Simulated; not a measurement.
# CsTa3O10Sr2, a composed functional: a self-consistent calculation at fixed positions

Program: an electronic-structure code (development build), plane waves with its own PAW datasets. The cell is a known structure type with other elements put in, then strained and with its atoms displaced. It was generated, and needn't be a real material.

## Input

Lengths are in Å, energies in eV and positions fractional. Keys for the starting density, mixing and convergence are left out.

```yaml
crystal:
  lattice:
    - [3.972367, 0.022761, -0.016427]
    - [0.022761, 4.072205, 0.033257]
    - [-0.064817, 0.131225, 15.693784]
  atoms:
    - { symbol: Cs, position: [0.523306, 0.531861, 0.501039] }
    - { symbol: Ta, position: [0.955882, 0.002771, 0.000148] }
    - { symbol: Ta, position: [0.039118, 0.992925, 0.272723] }
    - { symbol: Ta, position: [0.026622, 0.038783, 0.721148] }
    - { symbol: O, position: [0.022141, 0.542569, 0.261488] }
    - { symbol: O, position: [0.489081, 0.012317, 0.250661] }
    - { symbol: O, position: [0.958264, 0.509874, 0.74111] }
    - { symbol: O, position: [0.563051, 0.006579, 0.74488] }
    - { symbol: O, position: [0.001976, 0.994713, 0.117476] }
    - { symbol: O, position: [0.977147, 0.033237, 0.868595] }
    - { symbol: O, position: [0.96545, 0.011067, 0.400491] }
    - { symbol: O, position: [0.001429, 0.008033, 0.604698] }
    - { symbol: Sr, position: [0.496651, 0.491807, 0.142303] }
    - { symbol: Sr, position: [0.509565, 0.546123, 0.850732] }
    - { symbol: O, position: [0.98207, 0.474076, 0.994338] }
    - { symbol: O, position: [0.486624, 0.998257, 0.006576] }
kpoints:
  mp_grid: { grid: [5, 5, 2], shift: [0.0, 0.5, 0.0] }
magnetization:
  spin_polarized: false
scf:
  occupations: { method: fermi_dirac }
  lower_state_search: "off"
hamiltonian:
  pseudopotentials: { kind: paw }
  xc: { exchange: r2scan, correlation: pbe }
basis:
  ecutwfc: 500
```

## Result

- Free energy: -48329.5751 eV per cell, -3020.5984 eV per atom (its zero depends on the PAW datasets)
- Energy extrapolated to zero smearing: -48329.5751 eV per cell
- Valence electrons: 128
- k-points at the start of the run: 26
- Spin: not polarised

Electrons near each atom are the smooth valence density's integral over a sphere (radii in Å: Cs 1.40, Ta 1.40, O 0.95, Sr 1.40). The spheres may overlap, only waves up to 11 Å⁻¹ are summed, and the values aren't ionic charges.

| Atom | Electrons |
|---|---|
| Cs 1 | 6.69 |
| Ta 2 | 12.04 |
| Ta 3 | 11.76 |
| Ta 4 | 11.78 |
| O 5 | 5.83 |
| O 6 | 5.87 |
| O 7 | 5.79 |
| O 8 | 5.85 |
| O 9 | 5.83 |
| O 10 | 5.73 |
| O 11 | 5.56 |
| O 12 | 5.71 |
| Sr 13 | 7.99 |
| Sr 14 | 8.03 |
| O 15 | 5.81 |
| O 16 | 5.86 |

Long-wave Fourier components of the smooth valence density, as the integral over the cell of the density times exp(-iG·r), in electrons:

| h k l | d, Å | Re | Im |
|---|---|---|---|
| 0 0 1 | 15.692 | 21.3 | 0.78 |
| 0 0 2 | 7.846 | -15.3 | -1.34 |
| 0 0 3 | 5.231 | 9.39 | -1.66 |
| 0 1 0 | 4.072 | 29.4 | -0.65 |
| 1 0 0 | 3.972 | 28.4 | 4.05 |
| 0 1 1 | 3.957 | 4.90 | -1.44 |
| 0 1 -1 | 3.925 | -0.07 | -0.44 |
| 0 0 4 | 3.923 | 26.8 | -1.20 |
| 1 0 -1 | 3.858 | 6.47 | 0.82 |
| 1 0 1 | 3.843 | -4.41 | 2.94 |
| 0 1 2 | 3.639 | -6.43 | -1.77 |
| 0 1 -2 | 3.590 | -3.66 | 1.24 |
| 1 0 -2 | 3.556 | -3.14 | 3.19 |
| 1 0 2 | 3.532 | -6.91 | 4.28 |

This state isn't known to be the ground state.
